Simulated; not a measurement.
# Mn2O2, a composed functional: a self-consistent calculation at fixed positions

Program: an electronic-structure code (development build), plane waves with its own PAW datasets. The cell is strained, with displaced atoms. It was generated, and needn't be a real material.

## Input

Lengths are in Å, energies in eV and positions fractional. Keys for the starting density, mixing and convergence are left out.

```yaml
crystal:
  lattice:
    - [-2.252258, 0.01982, 2.260156]
    - [2.222856, -0.020634, 2.230754]
    - [-0.040454, 4.453548, -0.000815]
  atoms:
    - { symbol: Mn, position: [0.975726, 0.992595, 0.989224] }
    - { symbol: Mn, position: [0.514886, 0.482374, 0.501496] }
    - { symbol: O, position: [0.99227, 0.987007, 0.48685] }
    - { symbol: O, position: [0.512876, 0.523278, 0.002561] }
kpoints:
  mp_grid: { grid: [6, 6, 4], shift: [0.0, 0.0, 0.5] }
magnetization:
  spin_polarized: false
scf:
  occupations: { method: fermi_dirac, width: 0.0494 }
  lower_state_search: "off"
hamiltonian:
  pseudopotentials: { kind: paw }
  xc: { exchange: b88, correlation: vwn5 }
basis:
  ecutwfc: 420
```

## Result

- Free energy: -9014.3655 eV per cell, -2253.5914 eV per atom (its zero depends on the PAW datasets)
- Energy extrapolated to zero smearing: -9014.3037 eV per cell
- Valence electrons: 42
- k-points at the start of the run: 72
- Spin: not polarised

Electrons near each atom are the smooth valence density's integral over a sphere (radii in Å: Mn 1.40, O 0.95). The spheres may overlap, only waves up to 11 Å⁻¹ are summed, and the values aren't ionic charges.

| Atom | Electrons |
|---|---|
| Mn 1 | 14.26 |
| Mn 2 | 14.23 |
| O 3 | 5.63 |
| O 4 | 5.63 |

Long-wave Fourier components of the smooth valence density, as its integral over the cell times exp(-iG·r), in electrons:

| h k l | d, Å | Re | Im |
|---|---|---|---|
| 0 0 1 | 4.453 | -0.01 | 0.44 |
| 1 0 0 | 3.191 | -0.07 | 3.27 |
| 0 1 0 | 3.149 | 0.09 | 0.38 |
| 1 0 1 | 2.609 | 10.7 | 0.97 |
| 0 1 -1 | 2.587 | 10.9 | 1.49 |
| 1 0 -1 | 2.578 | 10.8 | 0.41 |
| 0 1 1 | 2.555 | 10.8 | 2.04 |
| 1 1 0 | 2.245 | 23.5 | 1.49 |
| 1 -1 0 | 2.237 | 23.5 | -0.71 |
| 0 0 2 | 2.227 | 23.5 | 1.43 |
| 1 -1 1 | 2.014 | 0.06 | 2.95 |
| 1 1 -1 | 2.005 | -0.13 | 0.03 |
| 1 1 1 | 2.004 | -0.29 | 0.59 |
| 1 -1 -1 | 1.985 | 0.15 | 2.35 |

This state isn't known to be the ground state.
